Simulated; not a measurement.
# Ga8Na2, PBE: a self-consistent calculation at fixed positions

Program: an electronic-structure code (development build), plane waves with its own PAW datasets. The cell is disordered. It was generated, and needn't be a real material.

## Input

Lengths are in Å, energies in eV and positions fractional. Keys for the starting density, mixing and convergence are left out.

```yaml
crystal:
  lattice:
    - [5.550306, 0.298546, 1.284788]
    - [0.719656, 5.940963, -0.405908]
    - [-1.256343, 1.016974, 6.164998]
  atoms:
    - { symbol: Ga, position: [0.813618, 0.136311, 0.800733] }
    - { symbol: Ga, position: [0.885726, 0.580242, 0.762565] }
    - { symbol: Ga, position: [0.141536, 0.265274, 0.536864] }
    - { symbol: Ga, position: [0.484681, 0.873956, 0.796854] }
    - { symbol: Na, position: [0.76072, 0.899999, 0.390565] }
    - { symbol: Na, position: [0.594622, 0.420449, 0.441772] }
    - { symbol: Ga, position: [0.446382, 0.178492, 0.087252] }
    - { symbol: Ga, position: [0.235409, 0.6058, 0.026104] }
    - { symbol: Ga, position: [0.979159, 0.279923, 0.140611] }
    - { symbol: Ga, position: [0.261549, 0.83599, 0.447193] }
kpoints:
  mp_grid: { grid: [3, 3, 3], shift: [0.0, 0.0, 0.5] }
magnetization:
  spin_polarized: false
scf:
  occupations: { method: fermi_dirac }
  lower_state_search: "off"
hamiltonian:
  pseudopotentials: { kind: paw }
  xc: pbe
basis:
  ecutwfc: 420
```

## Result

- Free energy: -33236.0034 eV per cell, -3323.6003 eV per atom (its zero depends on the PAW datasets)
- Energy extrapolated to zero smearing: -33235.9289 eV per cell
- Valence electrons: 122
- k-points at the start of the run: 14
- Spin: not polarised

Electrons near each atom are the smooth valence density's integral over a sphere (radii in Å: Ga 1.40, Na 1.40). The spheres may overlap, only waves up to 11 Å⁻¹ are summed, and the values aren't ionic charges.

| Atom | Electrons |
|---|---|
| Ga 1 | 11.98 |
| Ga 2 | 11.91 |
| Ga 3 | 11.93 |
| Ga 4 | 11.99 |
| Na 5 | 8.35 |
| Na 6 | 8.38 |
| Ga 7 | 11.92 |
| Ga 8 | 11.87 |
| Ga 9 | 11.94 |
| Ga 10 | 11.85 |

Long-wave Fourier components of the smooth valence density, as its integral over the cell times exp(-iG·r), in electrons:

| h k l | d, Å | Re | Im |
|---|---|---|---|
| 0 0 1 | 6.356 | 0.62 | 7.82 |
| 0 1 0 | 5.915 | 3.66 | -10.4 |
| 1 0 0 | 5.636 | 3.61 | -4.66 |
| 0 1 1 | 4.476 | -14.8 | -5.20 |
| 1 1 0 | 4.429 | -6.10 | -7.84 |
| 1 0 1 | 4.269 | -15.6 | 1.53 |
| 0 1 -1 | 4.197 | 5.14 | -7.97 |
| 1 0 -1 | 4.167 | 10.5 | -3.24 |
| 1 -1 0 | 3.803 | -21.0 | 14.7 |
| 1 1 1 | 3.754 | 3.01 | 5.12 |
| 1 1 -1 | 3.524 | -10.8 | 21.1 |
| 1 -1 -1 | 3.300 | -14.2 | 17.2 |
| 1 -1 1 | 3.228 | -21.2 | -2.43 |
| 0 0 2 | 3.178 | 8.89 | 4.45 |

This state isn't known to be the ground state.
